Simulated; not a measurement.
# Ba2MnLuO2, revPBE0: a self-consistent calculation at fixed positions

Program: an electronic-structure code (development build), plane waves with its own PAW datasets. The cell is a known structure type with other elements put in, at an estimated volume. It was generated, and needn't be a real material.

## Input

Lengths are in Å, energies in eV and positions fractional. Keys for the starting density, mixing and convergence are left out.

```yaml
crystal:
  lattice:
    - [2.152799, 3.728755, 0.0]
    - [-2.152799, 3.728755, 0.0]
    - [0.0, -2.485837, 9.616236]
  atoms:
    - { symbol: Ba, position: [0.255, 0.255, 0.765] }
    - { symbol: Ba, position: [0.745, 0.745, 0.235] }
    - { symbol: Mn, position: [0.5, 0.5, 0.5], spin: 4.5 }
    - { symbol: Lu, position: [0.0, 0.0, 0.0] }
    - { symbol: O, position: [0.437, 0.437, 0.311] }
    - { symbol: O, position: [0.563, 0.563, 0.689] }
kpoints:
  mp_grid: { grid: [3, 3, 1], shift: [0, 0, 0] }
magnetization:
  spin_polarized: true
scf:
  occupations: { method: fermi_dirac }
hamiltonian:
  pseudopotentials: { kind: paw }
  xc: revpbe0
basis:
  ecutwfc: 420
```

## Result

The hybrid ran on the mesh above. Its free energy and density were then corrected to a 5×5×2 mesh, by adding the change that a revPBE run showed between the two meshes.

- Free energy: -31691.4589 eV per cell, -5281.9098 eV per atom (its zero depends on the PAW datasets)
- Valence electrons: 72
- k-points at the start of the run: 4
- Spin: collinear
- Total spin moment of the cell: about 5.8 μB

Electrons near each atom are the smooth valence density's integral over a sphere (radii in Å: Ba 1.40, Mn 1.40, Lu 1.40, O 0.95). The spheres may overlap, only waves up to 11 Å⁻¹ are summed, and the values aren't ionic charges. The spin moments are the program's own, from other spheres that don't overlap.

| Atom | Electrons | Spin moment, μB |
|---|---|---|
| Ba 1 | 7.45 | 0.03 |
| Ba 2 | 7.45 | 0.03 |
| Mn 3 | 14.80 | 3.42 |
| Lu 4 | 22.80 | 0.55 |
| O 5 | 5.73 | 0.04 |
| O 6 | 5.73 | 0.04 |

Long-wave Fourier components of the smooth valence density, as its integral over the cell times exp(-iG·r), in electrons:

| h k l | d, Å | Re | Im |
|---|---|---|---|
| 0 0 1 | 9.616 | 6.78 | 0.00 |
| 0 0 2 | 4.808 | 13.5 | 0.00 |
| 0 1 0 | 3.698 | -2.34 | 0.00 |
| 1 0 0 | 3.698 | -2.34 | 0.00 |
| 1 1 -1 | 3.698 | -2.34 | 0.00 |
| 0 1 -1 | 3.610 | 28.0 | 0.00 |
| 1 0 -1 | 3.610 | 28.0 | 0.00 |
| 1 1 0 | 3.610 | 28.0 | 0.00 |
| 0 1 1 | 3.312 | 36.7 | 0.00 |
| 1 0 1 | 3.312 | 36.7 | 0.00 |
| 1 1 -2 | 3.312 | 36.7 | 0.00 |
| 0 0 3 | 3.205 | 13.8 | 0.00 |
| 1 0 -2 | 3.132 | 9.60 | 0.00 |
| 0 1 -2 | 3.132 | 9.60 | 0.00 |

This state isn't known to be the ground state.
